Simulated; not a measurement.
# RuRh2Se4, a composed functional: a self-consistent calculation at fixed positions

Program: an electronic-structure code (development build), plane waves with its own PAW datasets. The cell is a known structure type with other elements put in, at an estimated volume. It was generated, and needn't be a real material.

## Input

Lengths are in Å, energies in eV and positions fractional. Keys for the starting density, mixing and convergence are left out.

```yaml
crystal:
  lattice:
    - [0.0, 3.711007, 0.0]
    - [6.388677, 0.0, 0.0]
    - [-2.978823, 1.855504, -5.509775]
  atoms:
    - { symbol: Ru, position: [0.0, 0.0, 0.0] }
    - { symbol: Rh, position: [0.266, 0.712, 0.468] }
    - { symbol: Rh, position: [0.734, 0.288, 0.532] }
    - { symbol: Se, position: [0.366, 0.981, 0.268] }
    - { symbol: Se, position: [0.634, 0.019, 0.732] }
    - { symbol: Se, position: [0.882, 0.455, 0.236] }
    - { symbol: Se, position: [0.118, 0.545, 0.764] }
kpoints:
  mp_grid: { grid: [5, 3, 3], shift: [0.5, 0.0, 0.5] }
magnetization:
  spin_polarized: false
scf:
  occupations: { method: fermi_dirac, width: 0.0132 }
  lower_state_search: "off"
hamiltonian:
  pseudopotentials: { kind: paw }
  xc: { exchange: r2scan, correlation: pbe }
basis:
  ecutwfc: 500
```

## Result

- Free energy: -40633.1006 eV per cell, -5804.7287 eV per atom (its zero depends on the PAW datasets)
- Energy extrapolated to zero smearing: -40633.0999 eV per cell
- Valence electrons: 114
- k-points at the start of the run: 23
- Spin: not polarised

Electrons near each atom are the smooth valence density's integral over a sphere (radii in Å: Ru 1.40, Rh 1.40, Se 1.40). The spheres may overlap, only waves up to 11 Å⁻¹ are summed, and the values aren't ionic charges.

| Atom | Electrons |
|---|---|
| Ru 1 | 15.19 |
| Rh 2 | 16.34 |
| Rh 3 | 16.34 |
| Se 4 | 15.18 |
| Se 5 | 15.18 |
| Se 6 | 15.19 |
| Se 7 | 15.19 |

Long-wave Fourier components of the smooth valence density, as its integral over the cell times exp(-iG·r), in electrons:

| h k l | d, Å | Re | Im |
|---|---|---|---|
| 0 1 0 | 5.620 | 7.60 | 0.00 |
| 0 0 1 | 5.510 | -15.7 | 0.00 |
| 0 1 -1 | 5.433 | 13.6 | 0.00 |
| 1 0 0 | 3.517 | 10.2 | 0.00 |
| 1 0 1 | 3.517 | 10.2 | 0.00 |
| 0 1 1 | 3.239 | 12.0 | 0.00 |
| 1 1 0 | 3.208 | 7.84 | 0.00 |
| 1 -1 1 | 3.208 | 7.84 | 0.00 |
| 0 2 -1 | 3.192 | 13.6 | 0.00 |
| 0 1 -2 | 3.131 | 14.8 | 0.00 |
| 0 2 0 | 2.810 | 28.8 | 0.00 |
| 1 1 1 | 2.796 | -44.0 | 0.00 |
| 1 -1 0 | 2.796 | -44.0 | 0.00 |
| 0 0 2 | 2.755 | -12.9 | 0.00 |

This state isn't known to be the ground state.
